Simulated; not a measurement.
# Bi2Cd2K4, a composed functional: a self-consistent calculation at fixed positions

Program: an electronic-structure code (development build), plane waves with its own PAW datasets. The cell is a known structure type with other elements put in, at an estimated volume. It was generated, and needn't be a real material.

## Input

Lengths are in Å, energies in eV and positions fractional. Keys for the starting density, mixing and convergence are left out.

```yaml
crystal:
  lattice:
    - [5.390137, 4.2774, 0.0]
    - [5.390137, -4.2774, 0.0]
    - [0.0, 0.0, -6.462039]
  atoms:
    - { symbol: Bi, position: [0.2302, 0.7698, 0.75] }
    - { symbol: Bi, position: [0.7698, 0.2302, 0.25] }
    - { symbol: Cd, position: [0.496, 0.496, 0.0] }
    - { symbol: Cd, position: [0.504, 0.504, 0.5] }
    - { symbol: K, position: [0.678, 0.976, 0.737] }
    - { symbol: K, position: [0.322, 0.024, 0.237] }
    - { symbol: K, position: [0.976, 0.678, 0.263] }
    - { symbol: K, position: [0.024, 0.322, 0.763] }
kpoints:
  mp_grid: { grid: [3, 3, 3], shift: [0.0, 0.0, 0.5] }
magnetization:
  spin_polarized: false
scf:
  occupations: { method: fermi_dirac }
  lower_state_search: "off"
hamiltonian:
  pseudopotentials: { kind: paw }
  xc: { exchange: { pbe: 0.69, slater: 0.31 }, correlation: pbe }
basis:
  ecutwfc: 420
```

## Result

- Free energy: -47005.7890 eV per cell, -5875.7236 eV per atom (its zero depends on the PAW datasets)
- Energy extrapolated to zero smearing: -47005.6829 eV per cell
- Valence electrons: 106
- k-points at the start of the run: 8
- Spin: not polarised

Electrons near each atom are the smooth valence density's integral over a sphere (radii in Å: Bi 1.40, Cd 1.40, K 1.40). The spheres may overlap, only waves up to 11 Å⁻¹ are summed, and the values aren't ionic charges.

| Atom | Electrons |
|---|---|
| Bi 1 | 12.92 |
| Bi 2 | 12.92 |
| Cd 3 | 18.72 |
| Cd 4 | 18.72 |
| K 5 | 7.83 |
| K 6 | 7.83 |
| K 7 | 7.83 |
| K 8 | 7.83 |

Long-wave Fourier components of the smooth valence density, as its integral over the cell times exp(-iG·r), in electrons:

| h k l | d, Å | Re | Im |
|---|---|---|---|
| 0 1 0 | 6.701 | -24.8 | 0.00 |
| 1 0 0 | 6.701 | -24.8 | 0.00 |
| 1 1 0 | 5.390 | 42.9 | 0.00 |
| 0 1 1 | 4.652 | -12.3 | -1.99 |
| 0 1 -1 | 4.652 | 12.3 | -1.99 |
| 1 0 1 | 4.652 | 12.3 | -1.99 |
| 1 0 -1 | 4.652 | -12.3 | -1.99 |
| 1 -1 0 | 4.277 | 3.75 | 0.00 |
| 1 1 1 | 4.139 | 0.00 | -0.09 |
| 1 1 -1 | 4.139 | 0.00 | -0.09 |
| 1 -1 1 | 3.567 | -17.2 | 0.00 |
| 1 -1 -1 | 3.567 | 17.2 | 0.00 |
| 0 2 0 | 3.351 | 15.3 | 0.00 |
| 2 0 0 | 3.351 | 15.3 | 0.00 |

This state isn't known to be the ground state.
